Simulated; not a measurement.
# CrF6Mg, PBE +U: a self-consistent calculation at fixed positions

Program: an electronic-structure code (development build), plane waves with its own PAW datasets. The cell is strained, with displaced atoms. It was generated, and needn't be a real material.

## Input

Lengths are in Å, energies in eV and positions fractional. Keys for the starting density, mixing and convergence are left out.

```yaml
crystal:
  lattice:
    - [5.17798, -0.003351, 0.002335]
    - [-2.591892, 4.486425, -0.001389]
    - [0.003943, -2.990051, 4.451298]
  atoms:
    - { symbol: Cr, position: [0.988967, 0.967288, 0.987627] }
    - { symbol: F, position: [0.258839, 0.934782, 0.796477] }
    - { symbol: F, position: [0.902384, 0.220974, 0.810891] }
    - { symbol: F, position: [0.72459, 0.583406, 0.807698] }
    - { symbol: F, position: [0.705593, 0.097693, 0.24392] }
    - { symbol: F, position: [0.137046, 0.878523, 0.195026] }
    - { symbol: F, position: [0.33106, 0.477461, 0.254853] }
    - { symbol: Mg, position: [0.436817, 0.016871, 0.505325] }
kpoints:
  mp_grid: { grid: [4, 5, 4], shift: [0.0, 0.0, 0.0] }
magnetization:
  spin_polarized: true
scf:
  occupations: { method: fermi_dirac }
hamiltonian:
  pseudopotentials: { kind: paw }
  xc: pbe
  hubbard:
    projectors: all-electron-ortho-atomic
    sites: [{ species: Cr, l: d, u_eff: 3.72 }]
basis:
  ecutwfc: 420
```

## Result

- Free energy: -10151.1405 eV per cell, -1268.8926 eV per atom (its zero depends on the PAW datasets)
- Energy extrapolated to zero smearing: -10151.1395 eV per cell
- Valence electrons: 66
- k-points at the start of the run: 42
- Spin: collinear
- Total spin moment of the cell: about 2.0 μB

Electrons near each atom are the smooth valence density's integral over a sphere (radii in Å: Cr 1.40, F 0.96, Mg 1.40). The spheres may overlap, only waves up to 11 Å⁻¹ are summed, and the values aren't ionic charges. The spin moments are the program's own, from other spheres that don't overlap.

| Atom | Electrons | Spin moment, μB |
|---|---|---|
| Cr 1 | 16.42 | 1.32 |
| F 2 | 6.79 | 0.02 |
| F 3 | 6.65 | -0.04 |
| F 4 | 7.05 | 0.02 |
| F 5 | 6.69 | -0.01 |
| F 6 | 6.84 | 0.01 |
| F 7 | 6.71 | -0.01 |
| Mg 8 | 9.60 | 0.00 |

Eigenvalues of the Hubbard occupation matrices (spin up; spin down):

- Cr 1 3d: 0.30 0.32 0.36 0.96 0.97; 0.12 0.17 0.21 0.26 0.31

Long-wave Fourier components of the smooth valence density, as its integral over the cell times exp(-iG·r), in electrons:

| h k l | d, Å | Re | Im |
|---|---|---|---|
| 0 0 1 | 4.451 | 11.5 | 0.15 |
| 1 -1 0 | 4.252 | 0.68 | -7.08 |
| 0 1 -1 | 4.252 | 4.87 | 4.36 |
| 1 0 0 | 4.250 | 6.53 | -2.99 |
| 1 -1 1 | 3.725 | 23.4 | -0.44 |
| 0 1 0 | 3.723 | 22.3 | 0.47 |
| 1 0 -1 | 3.720 | 26.4 | -0.84 |
| 1 0 1 | 2.678 | 11.2 | 7.75 |
| 0 1 -2 | 2.678 | 9.00 | 3.79 |
| 1 -1 -1 | 2.677 | 7.13 | -1.07 |
| 1 -2 1 | 2.591 | 3.80 | -0.92 |
| 2 -1 0 | 2.589 | 3.10 | 1.04 |
| 1 1 -1 | 2.588 | -3.80 | 4.11 |
| 1 -1 2 | 2.296 | 2.53 | -2.27 |

This state isn't known to be the ground state.
